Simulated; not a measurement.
# N8Fe8, a composed functional: a self-consistent calculation at fixed positions

Program: an electronic-structure code (development build), plane waves with its own PAW datasets. The cell is a known structure type with other elements put in, at an estimated volume. It was generated, and needn't be a real material.

## Input

Lengths are in Å, energies in eV and positions fractional. Keys for the starting density, mixing and convergence are left out.

```yaml
crystal:
  lattice:
    - [5.445201, 0.0, 0.0]
    - [2.722596, 4.71568, 0.0]
    - [0.0, 0.0, 5.333432]
  atoms:
    - { symbol: "N", position: [0.6666, 0.6667, 0.82638], spin: 0.0 }
    - { symbol: "N", position: [0.3333, 0.3333, 0.32638], spin: 0.0 }
    - { symbol: Fe, position: [0.0, 0.0, 0.55634], spin: 4.0 }
    - { symbol: Fe, position: [0.0, 0.0, 0.05634], spin: 4.0 }
    - { symbol: Fe, position: [0.97706, 0.51147, 0.5563], spin: 4.0 }
    - { symbol: Fe, position: [0.48853, 0.48853, 0.05629], spin: 4.0 }
    - { symbol: Fe, position: [0.51147, 0.97706, 0.5563], spin: 4.0 }
    - { symbol: Fe, position: [0.02294, 0.48853, 0.05629], spin: 4.0 }
    - { symbol: Fe, position: [0.51147, 0.51147, 0.5563], spin: 4.0 }
    - { symbol: Fe, position: [0.48853, 0.02294, 0.05629], spin: 4.0 }
    - { symbol: "N", position: [0.33516, 0.83242, 0.29884], spin: 0.0 }
    - { symbol: "N", position: [0.16759, 0.16758, 0.79884], spin: 0.0 }
    - { symbol: "N", position: [0.83241, 0.33517, 0.29884], spin: 0.0 }
    - { symbol: "N", position: [0.66484, 0.16758, 0.79884], spin: 0.0 }
    - { symbol: "N", position: [0.83241, 0.83242, 0.29884], spin: 0.0 }
    - { symbol: "N", position: [0.16759, 0.66483, 0.79884], spin: 0.0 }
kpoints:
  mp_grid: { grid: [4, 4, 4], shift: [0.0, 0.0, 0.5] }
magnetization:
  spin_polarized: true
scf:
  occupations: { method: fermi_dirac }
hamiltonian:
  pseudopotentials: { kind: paw }
  xc:
    exchange: { pbe: { weight: 1.0, kappa: 1.233, mu: 0.1923 } }
    correlation: lyp
basis:
  ecutwfc: 420
```

## Result

- Free energy: -38854.7989 eV per cell, -2428.4249 eV per atom (its zero depends on the PAW datasets)
- Energy extrapolated to zero smearing: -38854.6241 eV per cell
- Valence electrons: 168
- k-points at the start of the run: 20
- Spin: collinear
- Total spin moment of the cell: about 14.2 μB

Electrons near each atom are the smooth valence density's integral over a sphere (radii in Å: N 1.02, Fe 1.40). The spheres may overlap, only waves up to 11 Å⁻¹ are summed, and the values aren't ionic charges. The spin moments are the program's own, from other spheres that don't overlap.

| Atom | Electrons | Spin moment, μB |
|---|---|---|
| N 1 | 4.90 | 0.01 |
| N 2 | 4.90 | 0.01 |
| Fe 3 | 16.36 | 1.66 |
| Fe 4 | 16.36 | 1.66 |
| Fe 5 | 16.42 | 1.64 |
| Fe 6 | 16.42 | 1.64 |
| Fe 7 | 16.42 | 1.64 |
| Fe 8 | 16.42 | 1.64 |
| Fe 9 | 16.42 | 1.64 |
| Fe 10 | 16.42 | 1.64 |
| N 11 | 4.91 | 0.04 |
| N 12 | 4.91 | 0.04 |
| N 13 | 4.91 | 0.04 |
| N 14 | 4.91 | 0.04 |
| N 15 | 4.91 | 0.04 |
| N 16 | 4.91 | 0.04 |

Long-wave Fourier components of the smooth valence density, as the integral over the cell of the density times exp(-iG·r), in electrons:

| h k l | d, Å | Re | Im |
|---|---|---|---|
| 1 0 0 | 4.716 | -0.32 | 0.00 |
| 1 1 0 | 4.716 | -0.32 | 0.00 |
| 0 1 0 | 4.716 | -0.32 | 0.00 |
| 1 0 1 | 3.533 | -1.96 | -5.69 |
| 1 0 -1 | 3.533 | 1.96 | -5.69 |
| 1 1 1 | 3.533 | 1.96 | 5.69 |
| 1 1 -1 | 3.533 | -1.96 | 5.69 |
| 0 1 1 | 3.533 | -1.96 | -5.69 |
| 0 1 -1 | 3.533 | 1.96 | -5.69 |
| 2 1 0 | 2.723 | 1.03 | 0.00 |
| 1 2 0 | 2.723 | 1.03 | 0.00 |
| 1 -1 0 | 2.723 | 1.03 | 0.00 |
| 0 0 2 | 2.667 | 46.1 | -39.7 |
| 2 0 0 | 2.358 | 65.8 | 0.00 |

This state isn't known to be the ground state.
